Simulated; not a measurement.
# PLiS4Zn, PBE: a self-consistent calculation at fixed positions

Program: an electronic-structure code (development build), plane waves with its own PAW datasets. The cell is strained, with displaced atoms. It was generated, and needn't be a real material.

## Input

Lengths are in Å, energies in eV and positions fractional. Keys for the starting density, mixing and convergence are left out.

```yaml
crystal:
  lattice:
    - [-0.014449, 5.743981, -0.02131]
    - [5.709429, -0.014449, -0.058143]
    - [2.892653, 2.881318, -4.490484]
  atoms:
    - { symbol: P, position: [0.714948, 0.220673, 0.533493] }
    - { symbol: Li, position: [0.51265, 0.541062, 0.957939] }
    - { symbol: S, position: [0.409717, 0.974822, 0.749238] }
    - { symbol: S, position: [0.071984, 0.110873, 0.348825] }
    - { symbol: S, position: [0.845279, 0.27937, 0.788136] }
    - { symbol: S, position: [0.637102, 0.616507, 0.274772] }
    - { symbol: Zn, position: [0.012538, 0.024523, 0.982623] }
kpoints:
  mp_grid: { grid: [4, 4, 4], shift: [0.5, 0.0, 0.5] }
magnetization:
  spin_polarized: false
scf:
  occupations: { method: fermi_dirac }
  lower_state_search: "off"
hamiltonian:
  pseudopotentials: { kind: paw }
  xc: pbe
basis:
  ecutwfc: 420
```

## Result

- Free energy: -7888.1432 eV per cell, -1126.8776 eV per atom (its zero depends on the PAW datasets)
- Energy extrapolated to zero smearing: -7888.1432 eV per cell
- Valence electrons: 44
- k-points at the start of the run: 32
- Spin: not polarised

Electrons near each atom are the smooth valence density's integral over a sphere (radii in Å: P 1.39, Li 1.40, S 1.32, Zn 1.40). The spheres may overlap, only waves up to 11 Å⁻¹ are summed, and the values aren't ionic charges.

| Atom | Electrons |
|---|---|
| P 1 | 5.99 |
| Li 2 | 2.67 |
| S 3 | 6.13 |
| S 4 | 5.37 |
| S 5 | 5.70 |
| S 6 | 5.32 |
| Zn 7 | 11.89 |

Long-wave Fourier components of the smooth valence density, as the integral over the cell of the density times exp(-iG·r), in electrons:

| h k l | d, Å | Re | Im |
|---|---|---|---|
| 0 1 1 | 4.850 | 10.4 | 6.89 |
| 1 0 1 | 4.843 | 7.18 | -3.40 |
| 1 0 0 | 4.810 | 7.03 | 5.25 |
| 0 1 0 | 4.761 | 11.9 | -7.57 |
| 0 0 1 | 4.450 | 6.92 | 2.99 |
| 1 -1 0 | 4.059 | 9.46 | 1.48 |
| 1 1 1 | 4.038 | 7.31 | -1.33 |
| 1 1 2 | 3.020 | 15.9 | 8.89 |
| 1 -1 -1 | 3.013 | 9.20 | 9.46 |
| 1 -1 1 | 2.985 | 9.30 | -7.56 |
| 1 1 0 | 2.962 | 12.0 | -10.1 |
| 2 0 1 | 2.872 | 1.98 | 1.54 |
| 0 2 1 | 2.854 | 4.59 | -0.31 |
| 0 1 2 | 2.655 | 6.76 | 0.39 |

This state isn't known to be the ground state.
